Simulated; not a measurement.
# TeBa, PBE: a self-consistent calculation at fixed positions

Program: an electronic-structure code (development build), plane waves with its own PAW datasets. The cell is a known structure type with other elements put in, at an estimated volume. It was generated, and needn't be a real material.

## Input

Lengths are in Å, energies in eV and positions fractional. Keys for the starting density, mixing and convergence are left out.

```yaml
crystal:
  lattice:
    - [3.955685, 0.0, 0.0]
    - [0.0, 3.955685, 0.0]
    - [0.0, 0.0, 3.955685]
  atoms:
    - { symbol: Te, position: [0.5, 0.5, 0.5] }
    - { symbol: Ba, position: [0.0, 0.0, 0.0] }
kpoints:
  mp_grid: { grid: [5, 5, 5], shift: [0.5, 0.5, 0.5] }
magnetization:
  spin_polarized: false
scf:
  occupations: { method: fermi_dirac }
  lower_state_search: "off"
hamiltonian:
  pseudopotentials: { kind: paw }
  xc: pbe
basis:
  ecutwfc: 420
```

## Result

- Free energy: -12932.4340 eV per cell, -6466.2170 eV per atom (its zero depends on the PAW datasets)
- Energy extrapolated to zero smearing: -12932.4340 eV per cell
- Valence electrons: 26
- k-points at the start of the run: 10
- Spin: not polarised

Electrons near each atom are the smooth valence density's integral over a sphere (radii in Å: Te 1.40, Ba 1.40). The spheres may overlap, only waves up to 11 Å⁻¹ are summed, and the values aren't ionic charges.

| Atom | Electrons |
|---|---|
| Te 1 | 14.30 |
| Ba 2 | 7.43 |

Long-wave Fourier components of the smooth valence density, as its integral over the cell times exp(-iG·r), in electrons:

| h k l | d, Å | Re | Im |
|---|---|---|---|
| 0 0 1 | 3.956 | -6.51 | 0.00 |
| 0 1 0 | 3.956 | -6.51 | 0.00 |
| 1 0 0 | 3.956 | -6.51 | 0.00 |
| 0 1 1 | 2.797 | 11.8 | 0.00 |
| 0 1 -1 | 2.797 | 11.8 | 0.00 |
| 1 0 1 | 2.797 | 11.8 | 0.00 |
| 1 0 -1 | 2.797 | 11.8 | 0.00 |
| 1 1 0 | 2.797 | 11.8 | 0.00 |
| 1 -1 0 | 2.797 | 11.8 | 0.00 |
| 1 1 1 | 2.284 | -5.21 | 0.00 |
| 1 1 -1 | 2.284 | -5.21 | 0.00 |
| 1 -1 1 | 2.284 | -5.21 | 0.00 |
| 1 -1 -1 | 2.284 | -5.21 | 0.00 |
| 0 0 2 | 1.978 | 6.65 | 0.00 |

This state isn't known to be the ground state.
